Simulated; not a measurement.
# SrAu5, r2SCAN: a self-consistent calculation at fixed positions

Program: an electronic-structure code (development build), plane waves with its own PAW datasets. The cell is a known structure type with other elements put in, at an estimated volume, with no exact symmetry. It was generated, and needn't be a real material.

## Input

Lengths are in Å, energies in eV and positions fractional. Keys for the starting density, mixing and convergence are left out.

```yaml
crystal:
  lattice:
    - [2.7918848, 5.00751955, -0.13866825]
    - [-2.97536087, 5.11345041, -0.1725478]
    - [0.02779237, -0.14739694, 4.67367409]
  atoms:
    - { symbol: Sr, position: [0.984086, 0.009767, 0.979508] }
    - { symbol: Au, position: [0.40169, 0.309757, 0.030435] }
    - { symbol: Au, position: [0.600176, 0.716274, 0.938933] }
    - { symbol: Au, position: [0.535038, 0.49981, 0.494408] }
    - { symbol: Au, position: [0.472626, 0.022797, 0.564658] }
    - { symbol: Au, position: [0.015201, 0.482515, 0.517548] }
kpoints:
  mp_grid: { grid: [4, 4, 4], shift: [0.0, 0.0, 0.0] }
magnetization:
  spin_polarized: false
scf:
  occupations: { method: fermi_dirac, width: 0.0535 }
  lower_state_search: "off"
hamiltonian:
  pseudopotentials: { kind: paw }
  xc: r2scan
basis:
  ecutwfc: 500
```

## Result

- Free energy: -69373.8312 eV per cell, -11562.3052 eV per atom (its zero depends on the PAW datasets)
- Energy extrapolated to zero smearing: -69373.8232 eV per cell
- Valence electrons: 105
- k-points at the start of the run: 36
- Spin: not polarised

Electrons near each atom are the smooth valence density's integral over a sphere (radii in Å: Sr 1.40, Au 1.40). The spheres may overlap, only waves up to 11 Å⁻¹ are summed, and the values aren't ionic charges.

| Atom | Electrons |
|---|---|
| Sr 1 | 7.98 |
| Au 2 | 17.93 |
| Au 3 | 18.06 |
| Au 4 | 17.97 |
| Au 5 | 18.04 |
| Au 6 | 17.83 |

Long-wave Fourier components of the smooth valence density, as the integral over the cell of the density times exp(-iG·r), in electrons:

| h k l | d, Å | Re | Im |
|---|---|---|---|
| 0 1 0 | 5.086 | -18.1 | -3.76 |
| 1 1 0 | 5.051 | -19.4 | -2.97 |
| 1 0 0 | 4.931 | -33.9 | 0.10 |
| 0 0 1 | 4.667 | -8.66 | 10.9 |
| 1 1 -1 | 3.538 | 2.71 | 13.0 |
| 0 1 -1 | 3.509 | 18.6 | -2.02 |
| 1 0 -1 | 3.426 | -0.20 | 5.10 |
| 0 1 1 | 3.372 | 5.89 | 7.36 |
| 1 0 1 | 3.353 | -6.60 | -3.72 |
| 1 1 1 | 3.326 | 16.0 | -2.73 |
| 1 2 0 | 2.954 | 15.9 | 1.22 |
| 1 -1 0 | 2.882 | 11.2 | -1.63 |
| 2 1 0 | 2.863 | 12.0 | 6.80 |
| 1 2 -1 | 2.566 | 31.6 | -7.51 |

This state isn't known to be the ground state.
